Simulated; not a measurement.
# Pd3Pt3Ce3, r2SCAN: a self-consistent calculation at fixed positions

Program: an electronic-structure code (development build), plane waves with its own PAW datasets. The cell is a known structure type with other elements put in, then strained and with its atoms displaced. It was generated, and needn't be a real material.

## Input

Lengths are in Å, energies in eV and positions fractional. Keys for the starting density, mixing and convergence are left out.

```yaml
crystal:
  lattice:
    - [7.341611, -0.010137, -0.010499]
    - [-3.679584, 6.364281, 0.028326]
    - [-0.005307, 0.01347, 3.722428]
  atoms:
    - { symbol: Pd, position: [0.988505, 0.00329, 0.473291] }
    - { symbol: Pt, position: [0.252469, 0.015183, 0.005755] }
    - { symbol: Pt, position: [0.761188, 0.749123, 0.97007] }
    - { symbol: Pt, position: [0.999259, 0.243065, 0.00923] }
    - { symbol: Pd, position: [0.312416, 0.664345, 0.040075] }
    - { symbol: Pd, position: [0.663666, 0.333794, 0.00117] }
    - { symbol: Ce, position: [0.566691, 0.987114, 0.508987] }
    - { symbol: Ce, position: [0.418582, 0.415467, 0.519779] }
    - { symbol: Ce, position: [0.99823, 0.590564, 0.501152] }
kpoints:
  mp_grid: { grid: [3, 3, 5], shift: [0.0, 0.5, 0.5] }
magnetization:
  spin_polarized: false
scf:
  occupations: { method: fermi_dirac }
  lower_state_search: standard
hamiltonian:
  pseudopotentials: { kind: paw }
  xc: r2scan
basis:
  ecutwfc: 500
```

## Result

- Free energy: -78343.6707 eV per cell, -8704.8523 eV per atom (its zero depends on the PAW datasets)
- Energy extrapolated to zero smearing: -78343.4474 eV per cell
- Valence electrons: 144
- k-points at the start of the run: 23
- Spin: not polarised

Electrons near each atom are the smooth valence density's integral over a sphere (radii in Å: Pd 1.40, Pt 1.40, Ce 1.40). The spheres may overlap, only waves up to 11 Å⁻¹ are summed, and the values aren't ionic charges.

| Atom | Electrons |
|---|---|
| Pd 1 | 17.73 |
| Pt 2 | 17.09 |
| Pt 3 | 17.09 |
| Pt 4 | 17.10 |
| Pd 5 | 17.58 |
| Pd 6 | 17.58 |
| Ce 7 | 9.38 |
| Ce 8 | 9.38 |
| Ce 9 | 9.41 |

Long-wave Fourier components of the smooth valence density, as its integral over the cell times exp(-iG·r), in electrons:

| h k l | d, Å | Re | Im |
|---|---|---|---|
| 1 -1 0 | 6.366 | 9.78 | -1.73 |
| 0 1 0 | 6.359 | 9.60 | -0.89 |
| 1 0 0 | 6.351 | 11.1 | -0.56 |
| 0 0 1 | 3.722 | 33.3 | -3.34 |
| 1 -2 0 | 3.676 | 20.5 | -9.08 |
| 2 -1 0 | 3.671 | 22.2 | 19.7 |
| 1 1 0 | 3.667 | 18.4 | -11.4 |
| 0 1 1 | 3.223 | -9.06 | -3.21 |
| 1 -1 -1 | 3.222 | -11.7 | -5.08 |
| 1 0 1 | 3.213 | -12.0 | -3.28 |
| 1 0 -1 | 3.210 | -1.97 | 0.94 |
| 1 -1 1 | 3.205 | -5.94 | -0.44 |
| 0 1 -1 | 3.202 | -8.89 | -0.85 |
| 2 -2 0 | 3.183 | 0.20 | -1.66 |

This state isn't known to be the ground state.
